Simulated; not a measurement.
# Ir8Ba4, r2SCAN with spin-orbit coupling: a self-consistent calculation at fixed positions

Program: an electronic-structure code (development build), plane waves with its own PAW datasets. The cell is a known structure type with other elements put in, at an estimated volume. It was generated, and needn't be a real material.

## Input

Lengths are in Å, energies in eV and positions fractional. Keys for the starting density, mixing and convergence are left out.

```yaml
crystal:
  lattice:
    - [7.383982, 0.0, 0.0]
    - [0.0, 4.531278, 0.0]
    - [0.0, 0.0, 8.542894]
  atoms:
    - { symbol: Ir, position: [0.043, 0.25, 0.174] }
    - { symbol: Ir, position: [0.457, 0.75, 0.674] }
    - { symbol: Ir, position: [0.543, 0.25, 0.326] }
    - { symbol: Ir, position: [0.957, 0.75, 0.826] }
    - { symbol: Ba, position: [0.26029, 0.25, 0.88863] }
    - { symbol: Ba, position: [0.23971, 0.75, 0.38863] }
    - { symbol: Ba, position: [0.76029, 0.25, 0.61137] }
    - { symbol: Ba, position: [0.73971, 0.75, 0.11137] }
    - { symbol: Ir, position: [0.646, 0.25, 0.9135] }
    - { symbol: Ir, position: [0.854, 0.75, 0.4135] }
    - { symbol: Ir, position: [0.146, 0.25, 0.5865] }
    - { symbol: Ir, position: [0.354, 0.75, 0.0865] }
kpoints:
  mp_grid: { grid: [3, 4, 2], shift: [0.5, 0.5, 0.5] }
magnetization:
  noncollinear: true
  spin_orbit: true
scf:
  occupations: { method: fermi_dirac }
hamiltonian:
  pseudopotentials: { kind: paw_fr }
  xc: r2scan
basis:
  ecutwfc: 500
```

## Result

- Free energy: -119175.6604 eV per cell, -9931.3050 eV per atom (its zero depends on the PAW datasets)
- Energy extrapolated to zero smearing: -119175.3098 eV per cell
- Valence electrons: 176
- k-points at the start of the run: 4
- Spin: spinor wavefunctions, with every site's spin moment under 0.01 μB

Electrons near each atom are the smooth valence density's integral over a sphere (radii in Å: Ir 1.40, Ba 1.40). The spheres may overlap, only waves up to 11 Å⁻¹ are summed, and the values aren't ionic charges.

| Atom | Electrons |
|---|---|
| Ir 1 | 15.59 |
| Ir 2 | 15.59 |
| Ir 3 | 15.59 |
| Ir 4 | 15.59 |
| Ba 5 | 7.65 |
| Ba 6 | 7.65 |
| Ba 7 | 7.65 |
| Ba 8 | 7.65 |
| Ir 9 | 15.79 |
| Ir 10 | 15.79 |
| Ir 11 | 15.79 |
| Ir 12 | 15.79 |

Long-wave Fourier components of the smooth valence density, as its integral over the cell times exp(-iG·r), in electrons:

| h k l | d, Å | Re | Im |
|---|---|---|---|
| 1 0 1 | 5.586 | -5.88 | 0.00 |
| 1 0 -1 | 5.586 | -5.88 | 0.00 |
| 0 0 2 | 4.271 | -1.98 | 0.00 |
| 0 1 1 | 4.003 | -4.87 | 0.00 |
| 0 1 -1 | 4.003 | 4.87 | 0.00 |
| 1 0 2 | 3.697 | -25.1 | 0.00 |
| 1 0 -2 | 3.697 | 25.1 | 0.00 |
| 2 0 0 | 3.692 | 9.32 | 0.00 |
| 1 1 1 | 3.519 | 11.9 | 0.00 |
| 1 1 -1 | 3.519 | 11.9 | 0.00 |
| 1 -1 1 | 3.519 | -11.9 | 0.00 |
| 1 -1 -1 | 3.519 | -11.9 | 0.00 |
| 2 0 1 | 3.389 | 0.49 | 0.00 |
| 2 0 -1 | 3.389 | -0.49 | 0.00 |

A later search on this cell and these settings reached a lower state, so the state above isn't the ground state.
